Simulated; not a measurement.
# Br4Zn8N4, a composed functional: a self-consistent calculation at fixed positions

Program: an electronic-structure code (development build), plane waves with its own PAW datasets. The cell is strained, with displaced atoms. It was generated, and needn't be a real material.

## Input

Lengths are in Å, energies in eV and positions fractional. Keys for the starting density, mixing and convergence are left out.

```yaml
crystal:
  lattice:
    - [6.320058, 0.191499, -0.17853]
    - [0.235449, 7.639195, -0.095989]
    - [-0.174857, -0.076465, 6.110341]
  atoms:
    - { symbol: Br, position: [0.403365, 0.391095, 0.39122] }
    - { symbol: Br, position: [0.573467, 0.623475, 0.888124] }
    - { symbol: Br, position: [0.069858, 0.881681, 0.891492] }
    - { symbol: Br, position: [0.909016, 0.110983, 0.369285] }
    - { symbol: Zn, position: [0.64145, 0.687092, 0.345928] }
    - { symbol: Zn, position: [0.372189, 0.321194, 0.847499] }
    - { symbol: Zn, position: [0.878247, 0.177768, 0.858657] }
    - { symbol: Zn, position: [0.130495, 0.815349, 0.351541] }
    - { symbol: Zn, position: [0.459492, 0.950586, 0.655029] }
    - { symbol: Zn, position: [0.512297, 0.041685, 0.159563] }
    - { symbol: Zn, position: [0.03058, 0.471142, 0.148188] }
    - { symbol: Zn, position: [0.995397, 0.540128, 0.650505] }
    - { symbol: "N", position: [0.41981, 0.87774, 0.390378] }
    - { symbol: "N", position: [0.569429, 0.128971, 0.884634] }
    - { symbol: "N", position: [0.058739, 0.379122, 0.862355] }
    - { symbol: "N", position: [0.951099, 0.629515, 0.368393] }
kpoints:
  mp_grid: { grid: [3, 3, 3], shift: [0.5, 0.5, 0.5] }
magnetization:
  spin_polarized: false
scf:
  occupations: { method: fermi_dirac }
  lower_state_search: "off"
hamiltonian:
  pseudopotentials: { kind: paw }
  xc: { exchange: r2scan, correlation: pbesol }
basis:
  ecutwfc: 500
```

## Result

- Free energy: -39392.7617 eV per cell, -2462.0476 eV per atom (its zero depends on the PAW datasets)
- Energy extrapolated to zero smearing: -39392.7617 eV per cell
- Valence electrons: 144
- k-points at the start of the run: 14
- Spin: not polarised

Electrons near each atom are the smooth valence density's integral over a sphere (radii in Å: Br 1.40, Zn 1.40, N 1.02). The spheres may overlap, only waves up to 11 Å⁻¹ are summed, and the values aren't ionic charges.

| Atom | Electrons |
|---|---|
| Br 1 | 6.13 |
| Br 2 | 6.12 |
| Br 3 | 6.15 |
| Br 4 | 6.17 |
| Zn 5 | 11.37 |
| Zn 6 | 11.52 |
| Zn 7 | 11.35 |
| Zn 8 | 11.65 |
| Zn 9 | 11.83 |
| Zn 10 | 11.42 |
| Zn 11 | 11.74 |
| Zn 12 | 11.80 |
| N 13 | 5.07 |
| N 14 | 4.93 |
| N 15 | 5.01 |
| N 16 | 5.05 |

Long-wave Fourier components of the smooth valence density, as its integral over the cell times exp(-iG·r), in electrons:

| h k l | d, Å | Re | Im |
|---|---|---|---|
| 0 1 0 | 7.627 | -0.07 | 2.37 |
| 1 0 0 | 6.304 | 1.67 | -4.03 |
| 0 0 1 | 6.102 | 0.56 | -0.68 |
| 1 1 0 | 5.009 | -25.4 | 2.21 |
| 0 1 -1 | 4.818 | -21.5 | -25.6 |
| 1 -1 0 | 4.722 | -26.2 | 0.48 |
| 0 1 1 | 4.713 | 21.5 | -27.4 |
| 1 0 -1 | 4.512 | -1.31 | 2.66 |
| 1 0 1 | 4.267 | 1.94 | 1.77 |
| 1 1 -1 | 3.989 | 3.02 | 7.03 |
| 0 2 0 | 3.813 | 9.94 | -0.34 |
| 1 -1 -1 | 3.785 | 7.17 | 8.06 |
| 1 1 1 | 3.764 | -1.69 | 9.01 |
| 1 -1 1 | 3.685 | -4.70 | 8.76 |

This state isn't known to be the ground state.
